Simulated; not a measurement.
# Ag4F4H, a composed functional: a self-consistent calculation at fixed positions

Program: an electronic-structure code (development build), plane waves with its own PAW datasets. The cell is a crystal's, with a point defect. It was generated, and needn't be a real material. It carries a charge of -1 e.

## Input

Lengths are in Å, energies in eV and positions fractional. Keys for the starting density, mixing and convergence are left out.

```yaml
crystal:
  lattice:
    - [-2.544017, 5.087318, 2.500615]
    - [2.640392, -2.559512, 5.129311]
    - [2.568713, 2.542372, 0.02727]
  atoms:
    - { symbol: Ag, position: [0.025002, 0.988792, 0.010424] }
    - { symbol: Ag, position: [0.006509, 0.480069, 0.51444] }
    - { symbol: Ag, position: [0.488511, 0.753529, 0.757793] }
    - { symbol: Ag, position: [0.487809, 0.267852, 0.312631] }
    - { symbol: F, position: [0.2652, 0.33925, 0.827524] }
    - { symbol: F, position: [0.250978, 0.8982, 0.392131] }
    - { symbol: F, position: [0.75201, 0.131395, 0.577957] }
    - { symbol: F, position: [0.759637, 0.629797, 0.108381] }
    - { symbol: H, position: [0.636017, 0.937047, 0.260681] }
kpoints:
  mp_grid: { grid: [3, 3, 5], shift: [0.0, 0.5, 0.0] }
magnetization:
  spin_polarized: false
scf:
  occupations: { method: fermi_dirac }
  lower_state_search: "off"
hamiltonian:
  pseudopotentials: { kind: paw }
  xc: { exchange: r2scan, correlation: pbe }
total_charge: -1
basis:
  ecutwfc: 500
```

## Result

- Free energy: -33655.5639 eV per cell, -3739.5071 eV per atom (its zero depends on the PAW datasets)
- Energy extrapolated to zero smearing: -33655.5437 eV per cell
- Valence electrons: 106
- k-points at the start of the run: 23
- Spin: not polarised

Electrons near each atom are the smooth valence density's integral over a sphere (radii in Å: Ag 1.40, F 0.96, H 0.66). The spheres may overlap, only waves up to 11 Å⁻¹ are summed, and the values aren't ionic charges.

| Atom | Electrons |
|---|---|
| Ag 1 | 17.89 |
| Ag 2 | 17.82 |
| Ag 3 | 17.87 |
| Ag 4 | 17.98 |
| F 5 | 6.74 |
| F 6 | 6.71 |
| F 7 | 6.69 |
| F 8 | 6.68 |
| H 9 | 0.58 |

Long-wave Fourier components of the smooth valence density, as the integral over the cell of the density times exp(-iG·r), in electrons:

| h k l | d, Å | Re | Im |
|---|---|---|---|
| 0 1 0 | 6.196 | 1.26 | -2.15 |
| 1 0 0 | 5.842 | -0.96 | -5.01 |
| 1 -1 0 | 4.721 | 2.62 | -2.40 |
| 1 1 0 | 3.898 | -0.84 | -3.16 |
| 1 0 1 | 3.453 | 7.43 | -0.83 |
| 0 0 1 | 3.452 | -7.09 | 1.12 |
| 0 1 1 | 3.114 | 1.48 | 7.81 |
| 0 2 0 | 3.098 | -1.30 | 8.26 |
| 1 -1 1 | 3.067 | 2.13 | -4.54 |
| 1 -2 0 | 2.981 | 27.9 | -0.49 |
| 1 1 1 | 2.967 | 28.3 | -8.81 |
| 0 1 -1 | 2.926 | 27.3 | 11.9 |
| 2 0 0 | 2.921 | 27.3 | 0.03 |
| 2 -1 0 | 2.860 | -4.08 | -5.05 |

This state isn't known to be the ground state.
